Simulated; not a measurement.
# O8Cr4Fe2, r2SCAN: a self-consistent calculation at fixed positions

Program: an electronic-structure code (development build), plane waves with its own PAW datasets. The cell is a known structure type with other elements put in, at an estimated volume. It was generated, and needn't be a real material.

## Input

Lengths are in Å, energies in eV and positions fractional. Keys for the starting density, mixing and convergence are left out.

```yaml
crystal:
  lattice:
    - [4.73525603, 0.0, 0.0]
    - [0.0, 8.44251902, 0.0]
    - [0.0, 0.0, 2.72623001]
  atoms:
    - { symbol: O, position: [0.37, 0.31, 0.0] }
    - { symbol: O, position: [0.63, 0.69, 0.0] }
    - { symbol: O, position: [0.87, 0.19, 0.0] }
    - { symbol: O, position: [0.13, 0.81, 0.0] }
    - { symbol: Cr, position: [0.058, 0.32, 0.5] }
    - { symbol: Cr, position: [0.942, 0.68, 0.5] }
    - { symbol: Cr, position: [0.558, 0.18, 0.5] }
    - { symbol: Cr, position: [0.442, 0.82, 0.5] }
    - { symbol: Fe, position: [0.0, 0.0, 0.0] }
    - { symbol: Fe, position: [0.5, 0.5, 0.0] }
    - { symbol: O, position: [0.21, 0.05, 0.5] }
    - { symbol: O, position: [0.79, 0.95, 0.5] }
    - { symbol: O, position: [0.71, 0.45, 0.5] }
    - { symbol: O, position: [0.29, 0.55, 0.5] }
kpoints:
  mp_grid: { grid: [4, 2, 7], shift: [0.0, 0.5, 0.0] }
magnetization:
  spin_polarized: false
scf:
  occupations: { method: fermi_dirac, width: 0.1199 }
  lower_state_search: "off"
hamiltonian:
  pseudopotentials: { kind: paw }
  xc: r2scan
basis:
  ecutwfc: 500
```

## Result

- Free energy: -27043.1412 eV per cell, -1931.6529 eV per atom (its zero depends on the PAW datasets)
- Energy extrapolated to zero smearing: -27042.8139 eV per cell
- Valence electrons: 136
- k-points at the start of the run: 12
- Spin: not polarised

Electrons near each atom are the smooth valence density's integral over a sphere (radii in Å: O 0.95, Cr 1.40, Fe 1.40). The spheres may overlap, only waves up to 11 Å⁻¹ are summed, and the values aren't ionic charges.

| Atom | Electrons |
|---|---|
| O 1 | 5.98 |
| O 2 | 5.98 |
| O 3 | 5.98 |
| O 4 | 5.98 |
| Cr 5 | 14.24 |
| Cr 6 | 14.24 |
| Cr 7 | 14.24 |
| Cr 8 | 14.24 |
| Fe 9 | 19.84 |
| Fe 10 | 19.84 |
| O 11 | 5.97 |
| O 12 | 5.97 |
| O 13 | 5.97 |
| O 14 | 5.97 |

Long-wave Fourier components of the smooth valence density, as the integral over the cell of the density times exp(-iG·r), in electrons:

| h k l | d, Å | Re | Im |
|---|---|---|---|
| 0 2 0 | 4.221 | -0.11 | 0.00 |
| 1 1 0 | 4.130 | 18.7 | 0.00 |
| 1 -1 0 | 4.130 | 18.7 | 0.00 |
| 1 2 0 | 3.151 | 9.12 | 0.00 |
| 1 -2 0 | 3.151 | -9.12 | 0.00 |
| 0 0 1 | 2.726 | -13.3 | 0.00 |
| 1 3 0 | 2.419 | 41.7 | 0.00 |
| 1 -3 0 | 2.419 | 41.7 | 0.00 |
| 2 0 0 | 2.368 | 29.1 | 0.00 |
| 0 2 1 | 2.290 | 16.4 | 0.00 |
| 0 2 -1 | 2.290 | 16.4 | 0.00 |
| 2 1 0 | 2.280 | -7.21 | 0.00 |
| 2 -1 0 | 2.280 | 7.21 | 0.00 |
| 1 1 1 | 2.275 | 31.2 | 0.00 |

This state isn't known to be the ground state. Spin polarisation was switched off, and a magnetic state may lie much lower.
